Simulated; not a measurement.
# CaMgC2O6, a composed functional: a self-consistent calculation at fixed positions

Program: an electronic-structure code (development build), plane waves with its own PAW datasets. The cell matches entry 9001009 of the Crystallography Open Database, at 0.993 times its volume per atom.

## Input

Lengths are in Å, energies in eV and positions fractional. Keys for the starting density, mixing and convergence are left out.

```yaml
crystal:
  lattice:
    - [2.39988996, 1.38557425, 5.33985494]
    - [-2.39988996, 1.38557425, 5.33985494]
    - [0.0, -2.77115848, 5.33985494]
  atoms:
    - { symbol: Ca, position: [0.0, 0.0, 0.0] }
    - { symbol: Mg, position: [0.5, 0.5, 0.5] }
    - { symbol: C, position: [0.24298, 0.24298, 0.24298] }
    - { symbol: C, position: [0.75702, 0.75702, 0.75702] }
    - { symbol: O, position: [0.4909, 0.961, 0.2801] }
    - { symbol: O, position: [0.2801, 0.4909, 0.961] }
    - { symbol: O, position: [0.961, 0.2801, 0.4909] }
    - { symbol: O, position: [0.5091, 0.039, 0.7199] }
    - { symbol: O, position: [0.7199, 0.5091, 0.039] }
    - { symbol: O, position: [0.039, 0.7199, 0.5091] }
kpoints:
  mp_grid: { grid: [5, 5, 5], shift: [0.0, 0.0, 0.0] }
magnetization:
  spin_polarized: false
scf:
  occupations: { method: fermi_dirac }
  lower_state_search: "off"
hamiltonian:
  pseudopotentials: { kind: paw }
  xc: { exchange: b88, correlation: pbe }
basis:
  ecutwfc: 420
```

## Result

- Free energy: -7669.3441 eV per cell, -766.9344 eV per atom (its zero depends on the PAW datasets)
- Energy extrapolated to zero smearing: -7669.3441 eV per cell
- Valence electrons: 64
- k-points at the start of the run: 23
- Spin: not polarised

Electrons near each atom are the smooth valence density's integral over a sphere (radii in Å: Ca 1.40, Mg 1.40, C 1.06, O 0.95). The spheres may overlap, only waves up to 11 Å⁻¹ are summed, and the values aren't ionic charges.

| Atom | Electrons |
|---|---|
| Ca 1 | 8.50 |
| Mg 2 | 9.55 |
| C 3 | 6.04 |
| C 4 | 6.04 |
| O 5 | 6.01 |
| O 6 | 6.01 |
| O 7 | 6.01 |
| O 8 | 6.01 |
| O 9 | 6.01 |
| O 10 | 6.01 |

Long-wave Fourier components of the smooth valence density, as its integral over the cell times exp(-iG·r), in electrons:

| h k l | d, Å | Re | Im |
|---|---|---|---|
| 1 1 1 | 5.340 | -5.29 | 0.00 |
| 0 1 0 | 4.024 | -3.02 | 0.00 |
| 1 0 0 | 4.024 | -3.02 | 0.00 |
| 0 0 1 | 4.024 | -3.02 | 0.00 |
| 1 1 0 | 3.689 | 1.75 | 0.00 |
| 0 1 1 | 3.689 | 1.75 | 0.00 |
| 1 0 1 | 3.689 | 1.75 | 0.00 |
| 1 2 1 | 2.884 | 23.3 | 0.00 |
| 2 1 1 | 2.884 | 23.3 | 0.00 |
| 1 1 2 | 2.884 | 23.3 | 0.00 |
| 2 2 2 | 2.670 | -16.0 | 0.00 |
| 1 2 2 | 2.538 | 2.06 | 0.00 |
| 2 2 1 | 2.538 | 2.06 | 0.00 |
| 2 1 2 | 2.538 | 2.06 | 0.00 |

This state isn't known to be the ground state.
